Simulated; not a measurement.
# Ba2O6TbSb, PBE: a self-consistent calculation at fixed positions

Program: an electronic-structure code (development build), plane waves with its own PAW datasets. The cell is disordered. It was generated, and needn't be a real material.

## Input

Lengths are in Å, energies in eV and positions fractional. Keys for the starting density, mixing and convergence are left out.

```yaml
crystal:
  lattice:
    - [5.680844, 1.529164, 0.047223]
    - [0.656245, 5.33798, -0.136638]
    - [-0.248689, -0.621629, 5.345132]
  atoms:
    - { symbol: Ba, position: [0.242507, 0.293336, 0.389689] }
    - { symbol: Ba, position: [0.107311, 0.908917, 0.777762] }
    - { symbol: O, position: [0.782829, 0.34071, 0.557485] }
    - { symbol: O, position: [0.660617, 0.08438, 0.611003] }
    - { symbol: O, position: [0.685069, 0.840682, 0.967608] }
    - { symbol: O, position: [0.279202, 0.804511, 0.221009] }
    - { symbol: O, position: [0.500382, 0.583047, 0.546216] }
    - { symbol: O, position: [0.034921, 0.582544, 0.039282] }
    - { symbol: Tb, position: [0.601494, 0.42855, 0.980903] }
    - { symbol: Sb, position: [0.860562, 0.995903, 0.273814] }
kpoints:
  mp_grid: { grid: [4, 4, 4], shift: [0.5, 0.0, 0.5] }
magnetization:
  spin_polarized: false
scf:
  occupations: { method: fermi_dirac }
  lower_state_search: "off"
hamiltonian:
  pseudopotentials: { kind: paw }
  xc: pbe
basis:
  ecutwfc: 420
```

## Result

- Free energy: -31720.1685 eV per cell, -3172.0168 eV per atom (its zero depends on the PAW datasets)
- Energy extrapolated to zero smearing: -31719.6877 eV per cell
- Valence electrons: 90
- k-points at the start of the run: 32
- Spin: not polarised

Electrons near each atom are the smooth valence density's integral over a sphere (radii in Å: Ba 1.40, O 0.95, Tb 1.40, Sb 1.40). The spheres may overlap, only waves up to 11 Å⁻¹ are summed, and the values aren't ionic charges.

| Atom | Electrons |
|---|---|
| Ba 1 | 7.51 |
| Ba 2 | 7.56 |
| O 3 | 5.57 |
| O 4 | 5.59 |
| O 5 | 5.52 |
| O 6 | 5.58 |
| O 7 | 5.48 |
| O 8 | 5.53 |
| Tb 9 | 16.88 |
| Sb 10 | 13.41 |

Long-wave Fourier components of the smooth valence density, as its integral over the cell times exp(-iG·r), in electrons:

| h k l | d, Å | Re | Im |
|---|---|---|---|
| 1 0 0 | 5.452 | -4.27 | 16.2 |
| 0 0 1 | 5.329 | 6.99 | -6.55 |
| 0 1 0 | 4.944 | -1.02 | -1.04 |
| 1 1 0 | 4.610 | 25.5 | 7.63 |
| 0 1 -1 | 3.885 | -12.0 | 15.5 |
| 1 0 -1 | 3.836 | 1.16 | 12.8 |
| 1 0 1 | 3.786 | -6.58 | -2.88 |
| 1 1 -1 | 3.740 | -4.52 | -0.09 |
| 0 1 1 | 3.410 | -6.98 | 2.22 |
| 1 1 1 | 3.278 | 6.56 | 1.00 |
| 1 -1 0 | 3.130 | 5.37 | -1.32 |
| 2 1 0 | 2.881 | -14.5 | 15.6 |
| 1 -1 1 | 2.792 | 10.4 | -14.6 |
| 2 0 0 | 2.726 | -4.76 | -10.7 |

This state isn't known to be the ground state.
